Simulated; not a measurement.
# Ag2La2In4, r2SCAN: a self-consistent calculation at fixed positions

Program: an electronic-structure code (development build), plane waves with its own PAW datasets. The cell is a known structure type with other elements put in, at an estimated volume. It was generated, and needn't be a real material.

## Input

Lengths are in Å, energies in eV and positions fractional. Keys for the starting density, mixing and convergence are left out.

```yaml
crystal:
  lattice:
    - [4.291949, 0.0, 0.0]
    - [0.0, 4.291949, 0.0]
    - [0.0, 0.0, 10.621073]
  atoms:
    - { symbol: Ag, position: [0.75, 0.25, 0.0] }
    - { symbol: Ag, position: [0.25, 0.75, 0.0] }
    - { symbol: La, position: [0.25, 0.25, 0.7651] }
    - { symbol: La, position: [0.75, 0.75, 0.2349] }
    - { symbol: In, position: [0.25, 0.25, 0.322] }
    - { symbol: In, position: [0.75, 0.75, 0.678] }
    - { symbol: In, position: [0.75, 0.25, 0.5] }
    - { symbol: In, position: [0.25, 0.75, 0.5] }
kpoints:
  mp_grid: { grid: [4, 4, 2], shift: [0.0, 0.0, 0.0] }
magnetization:
  spin_polarized: false
scf:
  occupations: { method: fermi_dirac, width: 0.0247 }
  lower_state_search: "off"
hamiltonian:
  pseudopotentials: { kind: paw }
  xc: r2scan
basis:
  ecutwfc: 500
```

## Result

- Free energy: -50185.9918 eV per cell, -6273.2490 eV per atom (its zero depends on the PAW datasets)
- Energy extrapolated to zero smearing: -50185.9854 eV per cell
- Valence electrons: 112
- k-points at the start of the run: 12
- Spin: not polarised

Electrons near each atom are the smooth valence density's integral over a sphere (radii in Å: Ag 1.40, La 1.40, In 1.40). The spheres may overlap, only waves up to 11 Å⁻¹ are summed, and the values aren't ionic charges.

| Atom | Electrons |
|---|---|
| Ag 1 | 18.04 |
| Ag 2 | 18.04 |
| La 3 | 8.24 |
| La 4 | 8.24 |
| In 5 | 11.73 |
| In 6 | 11.73 |
| In 7 | 11.67 |
| In 8 | 11.67 |

Long-wave Fourier components of the smooth valence density, as its integral over the cell times exp(-iG·r), in electrons:

| h k l | d, Å | Re | Im |
|---|---|---|---|
| 0 0 1 | 10.621 | 3.14 | 0.00 |
| 0 0 2 | 5.311 | 26.2 | 0.00 |
| 0 1 1 | 3.979 | -5.17 | 0.00 |
| 0 1 -1 | 3.979 | 5.17 | 0.00 |
| 1 0 1 | 3.979 | -5.17 | 0.00 |
| 1 0 -1 | 3.979 | 5.17 | 0.00 |
| 0 0 3 | 3.540 | 25.2 | 0.00 |
| 0 1 2 | 3.338 | 14.7 | 0.00 |
| 0 1 -2 | 3.338 | -14.7 | 0.00 |
| 1 0 2 | 3.338 | 14.7 | 0.00 |
| 1 0 -2 | 3.338 | -14.7 | 0.00 |
| 1 1 0 | 3.035 | 17.5 | 0.00 |
| 1 -1 0 | 3.035 | -17.5 | 0.00 |
| 1 1 1 | 2.918 | 15.6 | 0.00 |

This state isn't known to be the ground state.
